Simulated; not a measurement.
# Ge2Te2I2, Hartree-Fock: a self-consistent calculation at fixed positions

Program: an electronic-structure code (development build), plane waves with its own PAW datasets. The cell is a known structure type with other elements put in, at an estimated volume. It was generated, and needn't be a real material.

## Input

Lengths are in Å, energies in eV and positions fractional. Keys for the starting density, mixing and convergence are left out.

```yaml
crystal:
  lattice:
    - [7.418119, 0.0, 0.0]
    - [0.400912, 5.845419, 3.852561]
    - [-1.154522, -0.995341, 3.852561]
  atoms:
    - { symbol: Ge, position: [0.75337, 0.51507, 0.61913] }
    - { symbol: Ge, position: [0.24663, 0.48493, 0.38087] }
    - { symbol: Te, position: [0.09445, 0.25352, 0.92048] }
    - { symbol: Te, position: [0.90555, 0.74648, 0.07952] }
    - { symbol: I, position: [0.63647, 0.20036, 0.21804] }
    - { symbol: I, position: [0.36353, 0.79964, 0.78196] }
kpoints:
  mp_grid: { grid: [2, 2, 3], shift: [0, 0, 0] }
magnetization:
  spin_polarized: false
scf:
  occupations: { method: fermi_dirac, width: 0.0144 }
hamiltonian:
  pseudopotentials: { kind: paw }
  xc: hf
basis:
  ecutwfc: 420
```

## Result

The hybrid ran on the mesh above. Its free energy and density were then corrected to a 3×3×5 mesh, by adding the change that a PBE run showed between the two meshes.

- Free energy: -37246.7673 eV per cell, -6207.7945 eV per atom (its zero depends on the PAW datasets)
- Valence electrons: 94
- k-points at the start of the run: 8
- Spin: not polarised

Electrons near each atom are the smooth valence density's integral over a sphere (radii in Å: Ge 1.40, Te 1.40, I 1.40). The spheres may overlap, only waves up to 11 Å⁻¹ are summed, and the values aren't ionic charges.

| Atom | Electrons |
|---|---|
| Ge 1 | 12.36 |
| Ge 2 | 12.36 |
| Te 3 | 13.96 |
| Te 4 | 13.96 |
| I 5 | 15.12 |
| I 6 | 15.12 |

Long-wave Fourier components of the smooth valence density, as its integral over the cell times exp(-iG·r), in electrons:

| h k l | d, Å | Re | Im |
|---|---|---|---|
| 1 0 0 | 7.042 | 4.14 | 0.00 |
| 0 1 0 | 6.623 | -16.3 | 0.00 |
| 1 1 0 | 5.237 | -3.26 | 0.00 |
| 1 -1 0 | 4.496 | -9.61 | 0.00 |
| 1 0 -1 | 3.853 | 3.25 | 0.00 |
| 0 1 1 | 3.853 | 3.22 | 0.00 |
| 0 0 1 | 3.764 | 8.77 | 0.00 |
| 1 -1 -1 | 3.761 | 8.61 | 0.00 |
| 2 0 0 | 3.521 | -15.9 | 0.00 |
| 2 1 0 | 3.325 | -21.0 | 0.00 |
| 0 2 0 | 3.312 | -18.3 | 0.00 |
| 1 2 0 | 3.189 | 9.25 | 0.00 |
| 1 1 1 | 3.095 | 32.2 | 0.00 |
| 2 0 -1 | 3.094 | 32.1 | 0.00 |

This state isn't known to be the ground state.
